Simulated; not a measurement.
# Pb2F2Cl2, PBE: a self-consistent calculation at fixed positions

Program: an electronic-structure code (development build), plane waves with its own PAW datasets. The cell is disordered. It was generated, and needn't be a real material.

## Input

Lengths are in Å, energies in eV and positions fractional. Keys for the starting density, mixing and convergence are left out.

```yaml
crystal:
  lattice:
    - [5.439926, -0.197065, -0.538216]
    - [-0.676633, 4.389768, 0.679618]
    - [0.000927, -0.119557, 5.270631]
  atoms:
    - { symbol: Pb, position: [0.040464, 0.400755, 0.132432] }
    - { symbol: Pb, position: [0.487679, 0.984532, 0.295713] }
    - { symbol: F, position: [0.81227, 0.171306, 0.703538] }
    - { symbol: F, position: [0.720248, 0.770336, 0.934577] }
    - { symbol: Cl, position: [0.981169, 0.790178, 0.545268] }
    - { symbol: Cl, position: [0.315281, 0.375527, 0.666542] }
kpoints:
  mp_grid: { grid: [4, 4, 4], shift: [0.5, 0.0, 0.0] }
magnetization:
  spin_polarized: false
scf:
  occupations: { method: fermi_dirac }
  lower_state_search: "off"
hamiltonian:
  pseudopotentials: { kind: paw }
  xc: pbe
basis:
  ecutwfc: 420
```

## Result

- Free energy: -27587.3467 eV per cell, -4597.8911 eV per atom (its zero depends on the PAW datasets)
- Energy extrapolated to zero smearing: -27587.3159 eV per cell
- Valence electrons: 56
- k-points at the start of the run: 32
- Spin: not polarised

Electrons near each atom are the smooth valence density's integral over a sphere (radii in Å: Pb 1.40, F 0.96, Cl 1.28). The spheres may overlap, only waves up to 11 Å⁻¹ are summed, and the values aren't ionic charges.

| Atom | Electrons |
|---|---|
| Pb 1 | 11.74 |
| Pb 2 | 11.71 |
| F 3 | 6.60 |
| F 4 | 6.58 |
| Cl 5 | 6.11 |
| Cl 6 | 6.15 |

Long-wave Fourier components of the smooth valence density, as its integral over the cell times exp(-iG·r), in electrons:

| h k l | d, Å | Re | Im |
|---|---|---|---|
| 1 0 0 | 5.345 | 4.33 | 4.45 |
| 0 0 1 | 5.214 | 0.08 | -2.99 |
| 0 1 0 | 4.375 | 3.20 | -2.82 |
| 1 0 -1 | 3.878 | 9.96 | 0.69 |
| 1 -1 0 | 3.752 | -6.86 | 11.1 |
| 1 0 1 | 3.602 | -3.51 | 7.48 |
| 0 1 1 | 3.554 | -5.42 | -1.59 |
| 1 -1 -1 | 3.285 | 2.16 | -6.43 |
| 0 1 -1 | 3.180 | -7.41 | 3.20 |
| 1 1 0 | 3.109 | -15.6 | 3.16 |
| 1 -1 1 | 2.852 | 1.32 | 18.0 |
| 1 1 1 | 2.715 | -14.9 | 7.09 |
| 2 0 0 | 2.673 | 4.58 | 2.30 |
| 1 1 -1 | 2.628 | -2.13 | -18.3 |

This state isn't known to be the ground state.
